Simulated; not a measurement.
# Bi2Ba2S7SeB2, PBE: a self-consistent calculation at fixed positions

Program: an electronic-structure code (development build), plane waves with its own PAW datasets. The cell is a crystal's, with a point defect. It was generated, and needn't be a real material.

## Input

Lengths are in Å, energies in eV and positions fractional. Keys for the starting density, mixing and convergence are left out.

```yaml
crystal:
  lattice:
    - [0.127873, 6.315725, 0.097154]
    - [7.544642, -3.004422, -0.12374]
    - [1.617895, -0.084052, -7.528881]
  atoms:
    - { symbol: Bi, position: [0.440426, 0.899451, 0.247104] }
    - { symbol: Bi, position: [0.543305, 0.096412, 0.735614] }
    - { symbol: Ba, position: [0.820807, 0.654944, 0.687827] }
    - { symbol: Ba, position: [0.182138, 0.369115, 0.305309] }
    - { symbol: S, position: [0.325899, 0.670724, 0.55942] }
    - { symbol: Se, position: [0.642417, 0.319938, 0.460541] }
    - { symbol: S, position: [0.978168, 0.926756, 0.331744] }
    - { symbol: S, position: [0.04198, 0.073528, 0.683589] }
    - { symbol: S, position: [0.613226, 0.731801, 0.065192] }
    - { symbol: S, position: [0.914141, 0.280627, 0.937596] }
    - { symbol: S, position: [0.404415, 0.287868, 0.937187] }
    - { symbol: S, position: [0.080588, 0.704622, 0.079233] }
    - { symbol: B, position: [0.884531, 0.801367, 0.148014] }
    - { symbol: B, position: [0.078964, 0.191657, 0.849304] }
kpoints:
  mp_grid: { grid: [3, 3, 3], shift: [0.0, 0.0, 0.0] }
magnetization:
  spin_polarized: true
scf:
  occupations: { method: gaussian, width: 0.0245 }
hamiltonian:
  pseudopotentials: { kind: paw }
  xc: pbe
total_charge: -2
basis:
  ecutwfc: 420
```

## Result

- Free energy: -48783.0975 eV per cell, -3484.5070 eV per atom (its zero depends on the PAW datasets)
- Energy extrapolated to zero smearing: -48783.0956 eV per cell
- Valence electrons: 116
- k-points at the start of the run: 14
- Spin: collinear
- Total spin moment of the cell: about 1.3 μB

Electrons near each atom are the smooth valence density's integral over a sphere (radii in Å: Bi 1.40, Ba 1.40, S 1.32, Se 1.40, B 1.15). The spheres may overlap, only waves up to 11 Å⁻¹ are summed, and the values aren't ionic charges. The spin moments are the program's own, from other spheres that don't overlap.

| Atom | Electrons | Spin moment, μB |
|---|---|---|
| Bi 1 | 12.78 | 0.10 |
| Bi 2 | 12.90 | 0.10 |
| Ba 3 | 7.38 | 0.01 |
| Ba 4 | 7.38 | 0.02 |
| S 5 | 5.28 | 0.01 |
| Se 6 | 15.22 | 0.01 |
| S 7 | 5.48 | 0.01 |
| S 8 | 5.63 | 0.02 |
| S 9 | 5.61 | 0.00 |
| S 10 | 5.65 | 0.02 |
| S 11 | 5.34 | 0.01 |
| S 12 | 5.54 | 0.02 |
| B 13 | 3.35 | 0.03 |
| B 14 | 3.45 | 0.01 |

Long-wave Fourier components of the smooth valence density, as its integral over the cell times exp(-iG·r), in electrons:

| h k l | d, Å | Re | Im |
|---|---|---|---|
| 0 0 1 | 7.510 | -8.65 | -2.17 |
| 0 1 0 | 7.417 | 9.50 | -7.81 |
| 0 1 1 | 5.977 | 18.5 | 10.4 |
| 1 0 0 | 5.905 | -14.3 | 5.92 |
| 1 -1 0 | 5.712 | -12.4 | -9.23 |
| 1 -1 -1 | 4.817 | -2.37 | 7.73 |
| 1 0 1 | 4.780 | -1.94 | -5.32 |
| 0 1 -1 | 4.777 | -9.62 | 6.33 |
| 1 0 -1 | 4.515 | 16.8 | -7.06 |
| 1 -1 1 | 4.317 | 12.7 | 11.3 |
| 1 1 0 | 3.982 | -1.77 | 3.30 |
| 1 -2 0 | 3.808 | -0.76 | -1.28 |
| 1 1 1 | 3.773 | -21.2 | -5.75 |
| 0 0 2 | 3.755 | -8.43 | 0.93 |

This state isn't known to be the ground state.
